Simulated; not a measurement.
# Bi2PrBrO4, PBE +U: a self-consistent calculation at fixed positions

Program: an electronic-structure code (development build), plane waves with its own PAW datasets. The cell is strained, with displaced atoms. It was generated, and needn't be a real material.

## Input

Lengths are in Å, energies in eV and positions fractional. Keys for the starting density, mixing and convergence are left out.

```yaml
crystal:
  lattice:
    - [3.988718, -0.011936, 0.168199]
    - [-0.011936, 4.036727, 0.058484]
    - [0.394323, 0.137108, 9.501195]
  atoms:
    - { symbol: Bi, position: [0.527181, 0.440592, 0.7201] }
    - { symbol: Bi, position: [0.515081, 0.49639, 0.278061] }
    - { symbol: Pr, position: [0.017495, 0.988599, 0.00022] }
    - { symbol: Br, position: [0.06796, 0.110148, 0.502863] }
    - { symbol: O, position: [0.436736, 0.03792, 0.817057] }
    - { symbol: O, position: [0.072295, 0.493306, 0.832446] }
    - { symbol: O, position: [0.522282, 0.974754, 0.171] }
    - { symbol: O, position: [0.023973, 0.406008, 0.161498] }
kpoints:
  mp_grid: { grid: [5, 5, 2], shift: [0.0, 0.0, 0.5] }
magnetization:
  spin_polarized: true
scf:
  occupations: { method: fermi_dirac, width: 0.0244 }
hamiltonian:
  pseudopotentials: { kind: paw }
  xc: pbe
  hubbard:
    projectors: all-electron-ortho-atomic
    sites:
      - { species: Pr, l: f, u_eff: 5.36 }
      - { species: O, l: p, u_eff: 5.69 }
total_charge: -1
basis:
  ecutwfc: 420
```

## Result

- Free energy: -36763.2958 eV per cell, -4595.4120 eV per atom (its zero depends on the PAW datasets)
- Energy extrapolated to zero smearing: -36763.2937 eV per cell
- Valence electrons: 75
- k-points at the start of the run: 25
- Spin: collinear
- Total spin moment of the cell: about 2.1 μB

Electrons near each atom are the smooth valence density's integral over a sphere (radii in Å: Bi 1.40, Pr 1.40, Br 1.40, O 0.95). The spheres may overlap, only waves up to 11 Å⁻¹ are summed, and the values aren't ionic charges. The spin moments are the program's own, from other spheres that don't overlap.

| Atom | Electrons | Spin moment, μB |
|---|---|---|
| Bi 1 | 13.19 | 0.00 |
| Bi 2 | 12.76 | 0.00 |
| Pr 3 | 10.32 | 1.90 |
| Br 4 | 6.15 | 0.00 |
| O 5 | 5.92 | 0.00 |
| O 6 | 5.80 | 0.00 |
| O 7 | 5.76 | -0.01 |
| O 8 | 5.75 | -0.01 |

Long-wave Fourier components of the smooth valence density, as its integral over the cell times exp(-iG·r), in electrons:

| h k l | d, Å | Re | Im |
|---|---|---|---|
| 0 0 1 | 9.473 | 11.5 | 0.39 |
| 0 0 2 | 4.737 | -18.9 | -1.18 |
| 0 1 0 | 4.035 | -7.71 | -9.63 |
| 1 0 0 | 3.978 | -8.36 | -4.35 |
| 1 0 1 | 3.783 | 10.8 | -1.60 |
| 0 1 1 | 3.752 | 9.95 | 1.98 |
| 0 1 -1 | 3.674 | 4.47 | 2.04 |
| 1 0 -1 | 3.563 | 4.46 | -1.70 |
| 1 0 2 | 3.180 | 28.9 | -1.64 |
| 0 0 3 | 3.158 | -7.42 | -1.34 |
| 0 1 2 | 3.117 | 19.6 | 1.82 |
| 0 1 -2 | 3.028 | 22.4 | 3.98 |
| 1 0 -2 | 2.928 | 20.0 | -1.69 |
| 1 -1 0 | 2.844 | 6.38 | -1.20 |

This state isn't known to be the ground state. An open f shell has many self-consistent states, and a run often ends in a higher one.
